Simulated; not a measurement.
# PtRb2Br6, Hartree-Fock: a self-consistent calculation at fixed positions

Program: an electronic-structure code (development build), plane waves with its own PAW datasets. The cell is a known structure type with other elements put in, then strained and with its atoms displaced. It was generated, and needn't be a real material.

## Input

Lengths are in Å, energies in eV and positions fractional. Keys for the starting density, mixing and convergence are left out.

```yaml
crystal:
  lattice:
    - [0.025774, 5.008562, 5.095095]
    - [5.008, -0.081433, 5.202302]
    - [4.936738, 5.044508, -0.010172]
  atoms:
    - { symbol: Pt, position: [0.979648, 0.990118, 0.00666] }
    - { symbol: Rb, position: [0.253681, 0.243291, 0.252219] }
    - { symbol: Rb, position: [0.747082, 0.730723, 0.76671] }
    - { symbol: Br, position: [0.758362, 0.257227, 0.253974] }
    - { symbol: Br, position: [0.236544, 0.73748, 0.267543] }
    - { symbol: Br, position: [0.228285, 0.744221, 0.772863] }
    - { symbol: Br, position: [0.753544, 0.232514, 0.766023] }
    - { symbol: Br, position: [0.258724, 0.256134, 0.748924] }
    - { symbol: Br, position: [0.754661, 0.749976, 0.251431] }
kpoints:
  mp_grid: { grid: [2, 2, 2], shift: [0, 0, 0] }
magnetization:
  spin_polarized: false
scf:
  occupations: { method: methfessel_paxton, width: 0.0498 }
hamiltonian:
  pseudopotentials: { kind: paw }
  xc: hf
basis:
  ecutwfc: 420
```

## Result

The hybrid ran on the mesh above. Its free energy and density were then corrected to a 3×3×3 mesh, by adding the change that a PBE run showed between the two meshes.

- Free energy: -35317.2518 eV per cell, -3924.1391 eV per atom (its zero depends on the PAW datasets)
- Valence electrons: 78
- k-points at the start of the run: 8
- Spin: not polarised

Electrons near each atom are the smooth valence density's integral over a sphere (radii in Å: Pt 1.40, Rb 1.40, Br 1.40). The spheres may overlap, only waves up to 11 Å⁻¹ are summed, and the values aren't ionic charges.

| Atom | Electrons |
|---|---|
| Pt 1 | 16.86 |
| Rb 2 | 7.46 |
| Rb 3 | 7.46 |
| Br 4 | 6.16 |
| Br 5 | 6.14 |
| Br 6 | 6.23 |
| Br 7 | 6.24 |
| Br 8 | 6.12 |
| Br 9 | 6.19 |

Long-wave Fourier components of the smooth valence density, as its integral over the cell times exp(-iG·r), in electrons:

| h k l | d, Å | Re | Im |
|---|---|---|---|
| 0 1 0 | 5.940 | 14.4 | 0.84 |
| 0 0 1 | 5.829 | 16.5 | -0.74 |
| 1 1 1 | 5.816 | 14.6 | 2.09 |
| 1 0 0 | 5.777 | 16.4 | 1.89 |
| 1 1 0 | 5.152 | 11.5 | 4.10 |
| 1 0 1 | 5.066 | 11.8 | 1.97 |
| 0 1 1 | 4.959 | 11.7 | 0.61 |
| 0 1 -1 | 3.654 | 14.6 | 1.94 |
| 1 2 1 | 3.607 | 14.3 | 5.54 |
| 2 1 1 | 3.572 | 14.0 | 3.93 |
| 1 -1 0 | 3.559 | 14.5 | -0.08 |
| 1 0 -1 | 3.539 | 14.3 | 3.02 |
| 1 1 2 | 3.528 | 14.4 | 2.09 |
| 1 2 0 | 3.130 | 10.8 | 2.85 |

This state isn't known to be the ground state.
